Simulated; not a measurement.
# Ru4Te8, r2SCAN: a self-consistent calculation at fixed positions

Program: an electronic-structure code (development build), plane waves with its own PAW datasets. The cell is strained, with displaced atoms. It was generated, and needn't be a real material.

## Input

Lengths are in Å, energies in eV and positions fractional. Keys for the starting density, mixing and convergence are left out.

```yaml
crystal:
  lattice:
    - [6.430071, -0.005528, -0.009143]
    - [-0.005528, 6.441781, 0.018469]
    - [-0.009143, 0.018469, 6.419857]
  atoms:
    - { symbol: Ru, position: [0.014672, 0.000685, 0.996772] }
    - { symbol: Ru, position: [0.503029, 0.985624, 0.49576] }
    - { symbol: Ru, position: [0.500989, 0.490897, 0.010632] }
    - { symbol: Ru, position: [0.998837, 0.488273, 0.507781] }
    - { symbol: Te, position: [0.396331, 0.365994, 0.381599] }
    - { symbol: Te, position: [0.111961, 0.623505, 0.875472] }
    - { symbol: Te, position: [0.88205, 0.109612, 0.618175] }
    - { symbol: Te, position: [0.612652, 0.870592, 0.12707] }
    - { symbol: Te, position: [0.601237, 0.604206, 0.606415] }
    - { symbol: Te, position: [0.876859, 0.387012, 0.111848] }
    - { symbol: Te, position: [0.104422, 0.897289, 0.381786] }
    - { symbol: Te, position: [0.368891, 0.116704, 0.887304] }
kpoints:
  mp_grid: { grid: [3, 3, 3], shift: [0.0, 0.0, 0.0] }
magnetization:
  spin_polarized: false
scf:
  occupations: { method: fermi_dirac }
  lower_state_search: "off"
hamiltonian:
  pseudopotentials: { kind: paw }
  xc: r2scan
basis:
  ecutwfc: 500
```

## Result

- Free energy: -79524.0517 eV per cell, -6627.0043 eV per atom (its zero depends on the PAW datasets)
- Energy extrapolated to zero smearing: -79524.0509 eV per cell
- Valence electrons: 192
- k-points at the start of the run: 14
- Spin: not polarised

Electrons near each atom are the smooth valence density's integral over a sphere (radii in Å: Ru 1.40, Te 1.40). The spheres may overlap, only waves up to 11 Å⁻¹ are summed, and the values aren't ionic charges.

| Atom | Electrons |
|---|---|
| Ru 1 | 15.34 |
| Ru 2 | 15.29 |
| Ru 3 | 15.29 |
| Ru 4 | 15.17 |
| Te 5 | 14.34 |
| Te 6 | 14.26 |
| Te 7 | 14.33 |
| Te 8 | 14.24 |
| Te 9 | 14.32 |
| Te 10 | 14.26 |
| Te 11 | 14.31 |
| Te 12 | 14.27 |

Long-wave Fourier components of the smooth valence density, as its integral over the cell times exp(-iG·r), in electrons:

| h k l | d, Å | Re | Im |
|---|---|---|---|
| 0 1 0 | 6.442 | 0.96 | -1.54 |
| 1 0 0 | 6.430 | -0.49 | -0.56 |
| 0 0 1 | 6.420 | -0.89 | -1.25 |
| 0 1 1 | 4.560 | -1.03 | -0.70 |
| 1 -1 0 | 4.555 | 4.05 | -3.15 |
| 1 0 -1 | 4.550 | -0.95 | -6.93 |
| 1 1 0 | 4.547 | 2.23 | -4.00 |
| 1 0 1 | 4.537 | 4.07 | 1.66 |
| 0 1 -1 | 4.534 | -0.96 | 1.00 |
| 1 -1 -1 | 3.725 | 10.1 | -1.84 |
| 1 1 1 | 3.714 | 7.73 | 0.07 |
| 1 1 -1 | 3.707 | 10.5 | -2.16 |
| 1 -1 1 | 3.704 | 8.18 | -6.91 |
| 0 2 0 | 3.221 | 49.3 | 4.51 |

This state isn't known to be the ground state.
